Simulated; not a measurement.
# HfLi2F6, r2SCAN with spin-orbit coupling: a self-consistent calculation at fixed positions

Program: an electronic-structure code (development build), plane waves with its own PAW datasets. The cell is strained, with displaced atoms. It was generated, and needn't be a real material.

## Input

Lengths are in Å, energies in eV and positions fractional. Keys for the starting density, mixing and convergence are left out.

```yaml
crystal:
  lattice:
    - [2.482486, 4.355741, -0.004047]
    - [-2.496406, 4.363778, -0.020919]
    - [0.015753, -0.013458, 4.700202]
  atoms:
    - { symbol: Hf, position: [0.998306, 0.968961, 0.988598] }
    - { symbol: Li, position: [0.307834, 0.346633, 0.502848] }
    - { symbol: Li, position: [0.664569, 0.643132, 0.498302] }
    - { symbol: F, position: [0.993637, 0.316203, 0.231495] }
    - { symbol: F, position: [0.672782, 0.999713, 0.248436] }
    - { symbol: F, position: [0.32191, 0.668705, 0.269191] }
    - { symbol: F, position: [0.669945, 0.351117, 0.733462] }
    - { symbol: F, position: [0.323199, 0.988506, 0.755504] }
    - { symbol: F, position: [0.995684, 0.689566, 0.752221] }
kpoints:
  mp_grid: { grid: [4, 4, 4], shift: [0.0, 0.0, 0.5] }
magnetization:
  noncollinear: true
  spin_orbit: true
scf:
  occupations: { method: fermi_dirac, width: 0.0536 }
hamiltonian:
  pseudopotentials: { kind: paw_fr }
  xc: r2scan
basis:
  ecutwfc: 500
```

## Result

- Free energy: -20991.2662 eV per cell, -2332.3629 eV per atom (its zero depends on the PAW datasets)
- Energy extrapolated to zero smearing: -20991.2662 eV per cell
- Valence electrons: 74
- k-points at the start of the run: 32
- Spin: spinor wavefunctions, with every site's spin moment under 0.01 μB

Electrons near each atom are the smooth valence density's integral over a sphere (radii in Å: Hf 1.40, Li 1.40, F 0.96). The spheres may overlap, only waves up to 11 Å⁻¹ are summed, and the values aren't ionic charges.

| Atom | Electrons |
|---|---|
| Hf 1 | 24.67 |
| Li 2 | 3.16 |
| Li 3 | 3.51 |
| F 4 | 6.78 |
| F 5 | 6.79 |
| F 6 | 6.78 |
| F 7 | 6.77 |
| F 8 | 6.78 |
| F 9 | 6.90 |

Long-wave Fourier components of the smooth valence density, as its integral over the cell times exp(-iG·r), in electrons:

| h k l | d, Å | Re | Im |
|---|---|---|---|
| 0 0 1 | 4.700 | 16.4 | 1.51 |
| 1 1 0 | 4.360 | 20.7 | 3.06 |
| 0 1 0 | 4.330 | 18.5 | 4.80 |
| 1 0 0 | 4.318 | 19.7 | 0.28 |
| 1 1 -1 | 3.205 | 17.0 | 1.64 |
| 0 1 -1 | 3.198 | 22.0 | 2.08 |
| 1 1 1 | 3.187 | 18.1 | 4.81 |
| 1 0 1 | 3.184 | 20.9 | 1.46 |
| 1 0 -1 | 3.175 | 20.5 | -0.80 |
| 0 1 1 | 3.171 | 18.8 | 3.71 |
| 1 2 0 | 2.514 | 0.42 | 6.79 |
| 2 1 0 | 2.507 | 4.79 | 3.47 |
| 1 -1 0 | 2.489 | 4.77 | -3.14 |
| 0 0 2 | 2.350 | -10.2 | 1.47 |

This state isn't known to be the ground state.
